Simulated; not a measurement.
# SnMnF6PbGeS4Li2, r2SCAN +U: a self-consistent calculation at fixed positions

Program: an electronic-structure code (development build), plane waves with its own PAW datasets. The cell is a stack of two films. It was generated, and needn't be a real material.

## Input

Lengths are in Å, energies in eV and positions fractional. Keys for the starting density, mixing and convergence are left out.

```yaml
crystal:
  lattice:
    - [5.655647, -0.116333, 0.040778]
    - [-2.46657, -5.112732, -0.010219]
    - [0.068595, -0.01534, 9.398323]
  atoms:
    - { symbol: Sn, position: [0.531464, 0.71458, 0.128319] }
    - { symbol: Mn, position: [0.195676, 0.053327, 0.33936] }
    - { symbol: F, position: [0.86295, 0.01572, 0.047845] }
    - { symbol: F, position: [0.690207, 0.821506, 0.298767] }
    - { symbol: F, position: [0.34757, 0.93471, 0.118769] }
    - { symbol: F, position: [0.17067, 0.383567, 0.211137] }
    - { symbol: F, position: [0.68576, 0.264481, 0.380744] }
    - { symbol: F, position: [0.718549, 0.455253, 0.125754] }
    - { symbol: Pb, position: [0.064941, 0.217587, 0.63088] }
    - { symbol: Ge, position: [0.37071, 0.913373, 0.920614] }
    - { symbol: S, position: [0.37149, 0.54654, 0.901727] }
    - { symbol: S, position: [0.571645, 0.114661, 0.716683] }
    - { symbol: S, position: [0.990551, 0.698626, 0.56487] }
    - { symbol: S, position: [0.997966, 0.87628, 0.949868] }
    - { symbol: Li, position: [0.711648, 0.548156, 0.77733] }
    - { symbol: Li, position: [0.462137, 0.885679, 0.487996] }
kpoints:
  mp_grid: { grid: [4, 4, 2], shift: [0.0, 0.0, 0.0] }
magnetization:
  spin_polarized: false
scf:
  occupations: { method: cold, width: 0.2216 }
  lower_state_search: "off"
hamiltonian:
  pseudopotentials: { kind: paw }
  xc: r2scan
  hubbard:
    projectors: all-electron-ortho-atomic
    sites: [{ species: Mn, l: d, u_eff: 3.92 }]
basis:
  ecutwfc: 500
```

## Result

- Free energy: -35051.0171 eV per cell, -2190.6886 eV per atom (its zero depends on the PAW datasets)
- Energy extrapolated to zero smearing: -35051.0089 eV per cell
- Valence electrons: 129
- k-points at the start of the run: 20
- Spin: not polarised

Electrons near each atom are the smooth valence density's integral over a sphere (radii in Å: Sn 1.40, Mn 1.40, F 0.96, Pb 1.40, Ge 1.40, S 1.32, Li 1.40). The spheres may overlap, only waves up to 11 Å⁻¹ are summed, and the values aren't ionic charges.

| Atom | Electrons |
|---|---|
| Sn 1 | 12.89 |
| Mn 2 | 13.79 |
| F 3 | 6.88 |
| F 4 | 6.80 |
| F 5 | 6.83 |
| F 6 | 6.66 |
| F 7 | 6.62 |
| F 8 | 6.67 |
| Pb 9 | 11.85 |
| Ge 10 | 13.92 |
| S 11 | 5.60 |
| S 12 | 5.37 |
| S 13 | 5.21 |
| S 14 | 6.35 |
| Li 15 | 3.05 |
| Li 16 | 2.70 |

Eigenvalues of the Hubbard occupation matrices (for one spin):

- Mn 2 3d: 0.01 0.03 0.87 0.98 0.99

Long-wave Fourier components of the smooth valence density, as its integral over the cell times exp(-iG·r), in electrons:

| h k l | d, Å | Re | Im |
|---|---|---|---|
| 0 0 1 | 9.398 | 16.2 | -20.1 |
| 0 1 0 | 5.162 | 25.5 | 5.04 |
| 1 0 0 | 5.144 | -8.18 | -9.63 |
| 1 -1 0 | 4.768 | 3.51 | 2.88 |
| 0 0 2 | 4.699 | -1.23 | -6.13 |
| 1 0 1 | 4.540 | -15.5 | 5.90 |
| 0 1 1 | 4.530 | 5.70 | 20.5 |
| 0 1 -1 | 4.519 | -2.73 | 24.4 |
| 1 0 -1 | 4.485 | -21.2 | -8.53 |
| 1 -1 1 | 4.270 | -3.70 | -3.42 |
| 1 -1 -1 | 4.234 | -4.77 | 16.7 |
| 1 0 2 | 3.494 | 10.5 | -6.12 |
| 0 1 2 | 3.480 | 7.39 | 25.6 |
| 0 1 -2 | 3.470 | 8.62 | -4.96 |

This state isn't known to be the ground state.
